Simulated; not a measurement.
# TmRh2Ge2, PBE: a self-consistent calculation at fixed positions

Program: an electronic-structure code (development build), plane waves with its own PAW datasets. The cell is strained, with displaced atoms. It was generated, and needn't be a real material.

## Input

Lengths are in Å, energies in eV and positions fractional. Keys for the starting density, mixing and convergence are left out.

```yaml
crystal:
  lattice:
    - [-0.037926, 3.869811, 0.092647]
    - [4.134108, -0.037926, -0.127999]
    - [2.207641, 1.800458, -4.902718]
  atoms:
    - { symbol: Tm, position: [0.960862, 0.998503, 0.011682] }
    - { symbol: Rh, position: [0.758828, 0.248469, 0.474116] }
    - { symbol: Rh, position: [0.241329, 0.734293, 0.511094] }
    - { symbol: Ge, position: [0.415651, 0.306741, 0.258465] }
    - { symbol: Ge, position: [0.640969, 0.597236, 0.769626] }
kpoints:
  mp_grid: { grid: [5, 5, 4], shift: [0.0, 0.0, 0.0] }
magnetization:
  spin_polarized: true
scf:
  occupations: { method: fermi_dirac }
hamiltonian:
  pseudopotentials: { kind: paw }
  xc: pbe
basis:
  ecutwfc: 420
```

## Result

- Free energy: -34308.7241 eV per cell, -6861.7448 eV per atom (its zero depends on the PAW datasets)
- Energy extrapolated to zero smearing: -34308.6022 eV per cell
- Valence electrons: 85
- k-points at the start of the run: 51
- Spin: collinear
- Total spin moment of the cell: about 1.4 μB

Electrons near each atom are the smooth valence density's integral over a sphere (radii in Å: Tm 1.40, Rh 1.40, Ge 1.40). The spheres may overlap, only waves up to 11 Å⁻¹ are summed, and the values aren't ionic charges. The spin moments are the program's own, from other spheres that don't overlap.

| Atom | Electrons | Spin moment, μB |
|---|---|---|
| Tm 1 | 20.96 | 1.39 |
| Rh 2 | 16.97 | 0.00 |
| Rh 3 | 16.83 | 0.00 |
| Ge 4 | 14.42 | 0.00 |
| Ge 5 | 13.69 | 0.00 |

Long-wave Fourier components of the smooth valence density, as its integral over the cell times exp(-iG·r), in electrons:

| h k l | d, Å | Re | Im |
|---|---|---|---|
| 0 0 1 | 4.874 | -7.87 | -2.82 |
| 0 1 1 | 3.889 | -1.45 | -5.14 |
| 0 1 0 | 3.718 | 3.84 | -3.84 |
| 1 0 0 | 3.653 | 2.26 | 7.16 |
| 1 0 1 | 3.538 | 4.68 | 6.79 |
| 1 -1 0 | 2.845 | 10.6 | -3.84 |
| 1 1 1 | 2.798 | 13.2 | 1.35 |
| 0 1 2 | 2.635 | 27.8 | -0.25 |
| 1 0 -1 | 2.547 | 21.2 | 3.63 |
| 1 -1 -1 | 2.545 | 35.4 | 0.94 |
| 0 1 -1 | 2.478 | 28.9 | 6.18 |
| 0 0 2 | 2.437 | 13.6 | 2.59 |
| 1 1 2 | 2.436 | 32.7 | 3.94 |
| 1 0 2 | 2.432 | 21.8 | -3.13 |

This state isn't known to be the ground state. An open f shell has many self-consistent states, and a run often ends in a higher one.
